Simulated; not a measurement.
# AuF6Ca, a composed functional: a self-consistent calculation at fixed positions

Program: an electronic-structure code (development build), plane waves with its own PAW datasets. The cell is a known structure type with other elements put in, then strained and with its atoms displaced. It was generated, and needn't be a real material.

## Input

Lengths are in Å, energies in eV and positions fractional. Keys for the starting density, mixing and convergence are left out.

```yaml
crystal:
  lattice:
    - [5.134496, 0.11785, -0.008443]
    - [-2.465187, 4.380717, -0.040484]
    - [-2.541166, 1.372421, 4.887313]
  atoms:
    - { symbol: Au, position: [0.000975, 0.976936, 0.019057] }
    - { symbol: F, position: [0.258792, 0.084806, 0.804683] }
    - { symbol: F, position: [0.895693, 0.3739, 0.764418] }
    - { symbol: F, position: [0.626283, 0.769508, 0.775595] }
    - { symbol: F, position: [0.755223, 0.917738, 0.195387] }
    - { symbol: F, position: [0.095122, 0.648083, 0.201712] }
    - { symbol: F, position: [0.368157, 0.243486, 0.208907] }
    - { symbol: Ca, position: [0.499529, 0.510203, 0.504272] }
kpoints:
  mp_grid: { grid: [3, 3, 2], shift: [0, 0, 0] }
magnetization:
  spin_polarized: false
scf:
  occupations: { method: fermi_dirac, width: 0.0808 }
hamiltonian:
  pseudopotentials: { kind: paw }
  xc: { preset: r2scan0, exx: 0.068 }
basis:
  ecutwfc: 500
```

## Result

The hybrid ran on the mesh above. Its free energy and density were then corrected to a 4×4×4 mesh, by adding the change that an r2SCAN run showed between the two meshes.

- Free energy: -19839.2988 eV per cell, -2479.9124 eV per atom (its zero depends on the PAW datasets)
- Valence electrons: 71
- k-points at the start of the run: 10
- Spin: not polarised

Electrons near each atom are the smooth valence density's integral over a sphere (radii in Å: Au 1.40, F 0.96, Ca 1.40). The spheres may overlap, only waves up to 11 Å⁻¹ are summed, and the values aren't ionic charges.

| Atom | Electrons |
|---|---|
| Au 1 | 19.42 |
| F 2 | 6.76 |
| F 3 | 6.74 |
| F 4 | 6.81 |
| F 5 | 6.85 |
| F 6 | 6.96 |
| F 7 | 6.81 |
| Ca 8 | 8.63 |

Long-wave Fourier components of the smooth valence density, as its integral over the cell times exp(-iG·r), in electrons:

| h k l | d, Å | Re | Im |
|---|---|---|---|
| 0 0 1 | 4.897 | 17.1 | -1.07 |
| 1 0 0 | 4.316 | 8.54 | 0.06 |
| 0 1 0 | 4.270 | 10.8 | 2.87 |
| 1 -1 -1 | 4.167 | 10.4 | -0.64 |
| 1 0 -1 | 3.879 | 24.5 | 1.27 |
| 0 1 1 | 3.764 | 24.8 | -0.18 |
| 1 -1 0 | 3.759 | 22.0 | -2.47 |
| 0 1 -1 | 2.857 | 15.5 | 3.38 |
| 1 0 1 | 2.836 | 12.6 | -3.13 |
| 1 -1 -2 | 2.797 | 13.2 | 0.88 |
| 1 1 0 | 2.614 | 1.13 | 1.56 |
| 2 -1 -1 | 2.565 | -0.53 | 0.53 |
| 1 -2 -1 | 2.513 | 0.59 | -1.55 |
| 1 0 -2 | 2.480 | 2.38 | 2.45 |

This state isn't known to be the ground state.
